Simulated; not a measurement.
# Cr2Ge4Cl4InAg2Tm, r2SCAN: a self-consistent calculation at fixed positions

Program: an electronic-structure code (development build), plane waves with its own PAW datasets. The cell is a stack of two films. It was generated, and needn't be a real material.

## Input

Lengths are in Å, energies in eV and positions fractional. Keys for the starting density, mixing and convergence are left out.

```yaml
crystal:
  lattice:
    - [5.251812, 0.00238, -0.017695]
    - [-2.623813, 4.547358, 0.030143]
    - [-0.042268, 0.057856, 12.59582]
  atoms:
    - { symbol: Cr, position: [0.440738, 0.99577, 0.661392] }
    - { symbol: Cr, position: [0.002032, 0.802101, 0.305799] }
    - { symbol: Ge, position: [0.393773, 0.977634, 0.145302] }
    - { symbol: Ge, position: [0.196562, 0.635161, 0.474729] }
    - { symbol: Ge, position: [0.825387, 0.421511, 0.130227] }
    - { symbol: Ge, position: [0.236874, 0.17231, 0.475906] }
    - { symbol: Cl, position: [0.751175, 0.673528, 0.577834] }
    - { symbol: Cl, position: [0.866278, 0.961436, 0.033709] }
    - { symbol: Cl, position: [0.706657, 0.126635, 0.365819] }
    - { symbol: Cl, position: [0.343615, 0.477212, 0.221958] }
    - { symbol: In, position: [0.707646, 0.109929, 0.8729] }
    - { symbol: Ag, position: [0.36788, 0.472968, 0.951637] }
    - { symbol: Ag, position: [0.018058, 0.762428, 0.791269] }
    - { symbol: Tm, position: [0.359139, 0.453592, 0.725433] }
kpoints:
  mp_grid: { grid: [4, 4, 2], shift: [0.0, 0.0, 0.0] }
magnetization:
  spin_polarized: false
scf:
  occupations: { method: fermi_dirac, width: 0.0387 }
  lower_state_search: standard
hamiltonian:
  pseudopotentials: { kind: paw }
  xc: r2scan
basis:
  ecutwfc: 500
```

## Result

- Free energy: -62045.3134 eV per cell, -4431.8081 eV per atom (its zero depends on the PAW datasets)
- Energy extrapolated to zero smearing: -62045.2535 eV per cell
- Valence electrons: 186
- k-points at the start of the run: 20
- Spin: not polarised

Electrons near each atom are the smooth valence density's integral over a sphere (radii in Å: Cr 1.40, Ge 1.40, Cl 1.28, In 1.40, Ag 1.40, Tm 1.40). The spheres may overlap, only waves up to 11 Å⁻¹ are summed, and the values aren't ionic charges.

| Atom | Electrons |
|---|---|
| Cr 1 | 13.06 |
| Cr 2 | 12.86 |
| Ge 3 | 12.77 |
| Ge 4 | 12.73 |
| Ge 5 | 12.74 |
| Ge 6 | 12.72 |
| Cl 7 | 6.26 |
| Cl 8 | 6.28 |
| Cl 9 | 6.18 |
| Cl 10 | 6.18 |
| In 11 | 11.41 |
| Ag 12 | 17.96 |
| Ag 13 | 18.09 |
| Tm 14 | 20.96 |

Long-wave Fourier components of the smooth valence density, as its integral over the cell times exp(-iG·r), in electrons:

| h k l | d, Å | Re | Im |
|---|---|---|---|
| 0 0 1 | 12.595 | 3.88 | 18.4 |
| 0 0 2 | 6.298 | -13.5 | -0.51 |
| 1 0 0 | 4.550 | -8.71 | -32.8 |
| 0 1 0 | 4.548 | -9.36 | 8.51 |
| 1 -1 0 | 4.546 | 0.12 | -10.5 |
| 0 1 1 | 4.291 | -10.4 | -18.0 |
| 1 -1 -1 | 4.291 | 10.3 | -7.27 |
| 1 0 -1 | 4.281 | -19.5 | 35.1 |
| 1 0 1 | 4.278 | 5.23 | 3.73 |
| 0 1 -1 | 4.265 | -4.99 | 3.00 |
| 1 -1 1 | 4.262 | -11.8 | 25.4 |
| 0 0 3 | 4.198 | -13.6 | -20.6 |
| 1 -1 -2 | 3.705 | 14.0 | 5.31 |
| 0 1 2 | 3.704 | -5.85 | -14.4 |

This state isn't known to be the ground state.
